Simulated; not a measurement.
# F6MoNa, a composed functional: a self-consistent calculation at fixed positions

Program: an electronic-structure code (development build), plane waves with its own PAW datasets. The cell is strained, with displaced atoms. It was generated, and needn't be a real material.

## Input

Lengths are in Å, energies in eV and positions fractional. Keys for the starting density, mixing and convergence are left out.

```yaml
crystal:
  lattice:
    - [0.171707, 4.256809, 4.216223]
    - [3.965067, 0.16248, 4.22545]
    - [4.054724, 4.355694, 0.072823]
  atoms:
    - { symbol: F, position: [0.795914, 0.22245, 0.205168] }
    - { symbol: F, position: [0.223422, 0.783215, 0.211774] }
    - { symbol: F, position: [0.212519, 0.791598, 0.779615] }
    - { symbol: F, position: [0.780229, 0.224686, 0.790049] }
    - { symbol: F, position: [0.204639, 0.203456, 0.799264] }
    - { symbol: F, position: [0.787828, 0.787478, 0.214255] }
    - { symbol: Mo, position: [0.001732, 0.998357, 0.996014] }
    - { symbol: Na, position: [0.506915, 0.509794, 0.48985] }
kpoints:
  mp_grid: { grid: [4, 4, 4], shift: [0.5, 0.0, 0.0] }
magnetization:
  spin_polarized: false
scf:
  occupations: { method: fermi_dirac }
  lower_state_search: "off"
hamiltonian:
  pseudopotentials: { kind: paw }
  xc:
    exchange: { pbe: { weight: 1.0, kappa: 0.728, mu: 0.2231 } }
    correlation: pbesol
basis:
  ecutwfc: 420
```

## Result

- Free energy: -11313.1460 eV per cell, -1414.1432 eV per atom (its zero depends on the PAW datasets)
- Energy extrapolated to zero smearing: -11313.0285 eV per cell
- Valence electrons: 65
- k-points at the start of the run: 32
- Spin: not polarised

Electrons near each atom are the smooth valence density's integral over a sphere (radii in Å: F 0.96, Mo 1.40, Na 1.40). The spheres may overlap, only waves up to 11 Å⁻¹ are summed, and the values aren't ionic charges.

| Atom | Electrons |
|---|---|
| F 1 | 6.89 |
| F 2 | 6.78 |
| F 3 | 6.93 |
| F 4 | 6.80 |
| F 5 | 6.88 |
| F 6 | 6.82 |
| Mo 7 | 16.08 |
| Na 8 | 8.30 |

Long-wave Fourier components of the smooth valence density, as the integral over the cell of the density times exp(-iG·r), in electrons:

| h k l | d, Å | Re | Im |
|---|---|---|---|
| 1 1 1 | 4.897 | 11.6 | 0.39 |
| 0 0 1 | 4.784 | 12.2 | -0.32 |
| 0 1 0 | 4.644 | 11.0 | 0.50 |
| 1 0 0 | 4.625 | 11.4 | 0.21 |
| 1 0 1 | 4.218 | 30.5 | 0.51 |
| 1 1 0 | 4.183 | 31.1 | -2.67 |
| 0 1 1 | 3.918 | 30.1 | -0.25 |
| 2 1 1 | 2.991 | 5.49 | -0.78 |
| 1 1 2 | 2.967 | 5.38 | 0.38 |
| 0 1 -1 | 2.950 | 5.51 | -2.41 |
| 1 2 1 | 2.888 | 5.36 | -0.83 |
| 1 0 -1 | 2.832 | 5.72 | -0.93 |
| 1 -1 0 | 2.783 | 4.79 | -0.38 |
| 2 1 2 | 2.587 | -1.89 | 0.73 |

This state isn't known to be the ground state.
